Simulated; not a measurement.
# Ni8P4Yb2, PBE: a self-consistent calculation at fixed positions

Program: an electronic-structure code (development build), plane waves with its own PAW datasets. The cell is a slab in vacuum. It was generated, and needn't be a real material.

## Input

Lengths are in Å, energies in eV and positions fractional. Keys for the starting density, mixing and convergence are left out.

```yaml
crystal:
  lattice:
    - [7.028972, 0.0, 0.0]
    - [0.028827, 7.033948, 0.0]
    - [0.0, 0.0, 11.475343]
  atoms:
    - { symbol: Ni, position: [0.332563, 0.080887, 0.077151] }
    - { symbol: Ni, position: [0.424557, 0.858901, 0.229609] }
    - { symbol: Ni, position: [0.655985, 0.922826, 0.070994] }
    - { symbol: Ni, position: [0.60646, 0.202519, 0.220002] }
    - { symbol: Ni, position: [0.850731, 0.413578, 0.216237] }
    - { symbol: Ni, position: [0.906047, 0.644785, 0.072741] }
    - { symbol: Ni, position: [0.14916, 0.575781, 0.228652] }
    - { symbol: Ni, position: [0.090862, 0.321211, 0.088395] }
    - { symbol: P, position: [0.197901, 0.814713, 0.081846] }
    - { symbol: P, position: [0.719296, 0.700253, 0.223221] }
    - { symbol: P, position: [0.770647, 0.232433, 0.085187] }
    - { symbol: P, position: [0.262943, 0.305552, 0.21629] }
    - { symbol: Yb, position: [0.990087, 0.991581, 0.248283] }
    - { symbol: Yb, position: [0.504488, 0.483597, 0.080067] }
kpoints:
  mp_grid: { grid: [3, 3, 1], shift: [0.5, 0.0, 0.0] }
magnetization:
  spin_polarized: false
scf:
  occupations: { method: fermi_dirac }
  lower_state_search: "off"
hamiltonian:
  pseudopotentials: { kind: paw }
  xc: pbe
basis:
  ecutwfc: 420
```

## Result

- Free energy: -77328.4767 eV per cell, -5523.4626 eV per atom (its zero depends on the PAW datasets)
- Energy extrapolated to zero smearing: -77328.2051 eV per cell
- Valence electrons: 212
- k-points at the start of the run: 5
- Spin: not polarised

Electrons near each atom are the smooth valence density's integral over a sphere (radii in Å: Ni 1.38, P 1.39, Yb 1.40). The spheres may overlap, only waves up to 11 Å⁻¹ are summed, and the values aren't ionic charges.

| Atom | Electrons |
|---|---|
| Ni 1 | 17.91 |
| Ni 2 | 17.57 |
| Ni 3 | 17.58 |
| Ni 4 | 18.07 |
| Ni 5 | 18.26 |
| Ni 6 | 17.75 |
| Ni 7 | 17.87 |
| Ni 8 | 18.23 |
| P 9 | 4.76 |
| P 10 | 4.83 |
| P 11 | 5.48 |
| P 12 | 5.52 |
| Yb 13 | 22.09 |
| Yb 14 | 22.25 |

Long-wave Fourier components of the smooth valence density, as its integral over the cell times exp(-iG·r), in electrons:

| h k l | d, Å | Re | Im |
|---|---|---|---|
| 0 0 1 | 11.475 | 104 | -151 |
| 0 1 0 | 7.034 | -2.40 | -7.69 |
| 1 0 0 | 7.029 | 2.85 | 4.52 |
| 0 1 1 | 5.997 | -15.0 | -6.36 |
| 0 1 -1 | 5.997 | -2.38 | -4.72 |
| 1 0 1 | 5.994 | -6.43 | -5.36 |
| 1 0 -1 | 5.994 | -12.0 | 11.0 |
| 0 0 2 | 5.738 | -38.5 | -104 |
| 1 1 0 | 4.982 | -17.2 | -1.70 |
| 1 -1 0 | 4.962 | -17.0 | -5.37 |
| 1 1 1 | 4.570 | -28.1 | -1.76 |
| 1 1 -1 | 4.570 | -26.2 | -3.06 |
| 1 -1 1 | 4.554 | 1.57 | 17.5 |
| 1 -1 -1 | 4.554 | 5.65 | -28.0 |

This state isn't known to be the ground state.
